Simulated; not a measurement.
# Mo7H, r2SCAN: a self-consistent calculation at fixed positions

Program: an electronic-structure code (development build), plane waves with its own PAW datasets. The cell is a crystal's, with a point defect. It was generated, and needn't be a real material.

## Input

Lengths are in Å, energies in eV and positions fractional. Keys for the starting density, mixing and convergence are left out.

```yaml
crystal:
  lattice:
    - [-1.731244, 1.50628, 4.644206]
    - [4.31518, -1.620592, 1.293322]
    - [1.3564, 4.688906, 1.366432]
  atoms:
    - { symbol: Mo, position: [0.994588, 0.063267, 0.007031] }
    - { symbol: Mo, position: [0.46273, 0.022012, 0.519783] }
    - { symbol: H, position: [0.744415, 0.44008, 0.232596] }
    - { symbol: Mo, position: [0.261398, 0.529031, 0.763941] }
    - { symbol: Mo, position: [0.14734, 0.24971, 0.384246] }
    - { symbol: Mo, position: [0.565248, 0.188813, 0.900047] }
    - { symbol: Mo, position: [0.372521, 0.809929, 0.123488] }
    - { symbol: Mo, position: [0.966338, 0.736554, 0.562252] }
kpoints:
  mp_grid: { grid: [4, 4, 4], shift: [0.5, 0.5, 0.5] }
magnetization:
  spin_polarized: false
scf:
  occupations: { method: cold, width: 0.018 }
  lower_state_search: "off"
hamiltonian:
  pseudopotentials: { kind: paw }
  xc: r2scan
total_charge: 2
basis:
  ecutwfc: 500
```

## Result

- Free energy: -34819.3078 eV per cell, -4352.4135 eV per atom (its zero depends on the PAW datasets)
- Energy extrapolated to zero smearing: -34819.3079 eV per cell
- Valence electrons: 97
- k-points at the start of the run: 32
- Spin: not polarised

Electrons near each atom are the smooth valence density's integral over a sphere (radii in Å: Mo 1.40, H 0.66). The spheres may overlap, only waves up to 11 Å⁻¹ are summed, and the values aren't ionic charges.

| Atom | Electrons |
|---|---|
| Mo 1 | 12.89 |
| Mo 2 | 13.27 |
| H 3 | 0.47 |
| Mo 4 | 13.02 |
| Mo 5 | 13.17 |
| Mo 6 | 13.70 |
| Mo 7 | 13.91 |
| Mo 8 | 12.97 |

Long-wave Fourier components of the smooth valence density, as its integral over the cell times exp(-iG·r), in electrons:

| h k l | d, Å | Re | Im |
|---|---|---|---|
| 0 1 0 | 4.714 | 16.5 | -4.06 |
| 1 0 0 | 4.627 | -0.88 | -21.9 |
| 0 0 1 | 4.584 | -0.48 | 6.42 |
| 1 0 1 | 4.301 | -9.10 | 0.93 |
| 1 -1 0 | 3.633 | -8.10 | 2.26 |
| 0 1 1 | 3.417 | 3.78 | -12.1 |
| 1 -1 1 | 3.333 | 2.64 | 4.57 |
| 0 1 -1 | 3.170 | 4.38 | 3.20 |
| 1 1 0 | 3.048 | -3.44 | 6.87 |
| 1 1 1 | 3.042 | 0.45 | -2.08 |
| 1 0 -1 | 2.726 | -2.90 | 5.00 |
| 2 0 1 | 2.548 | 0.35 | 1.58 |
| 1 0 2 | 2.527 | 3.50 | 4.58 |
| 1 -1 -1 | 2.527 | -3.63 | 9.61 |

This state isn't known to be the ground state.
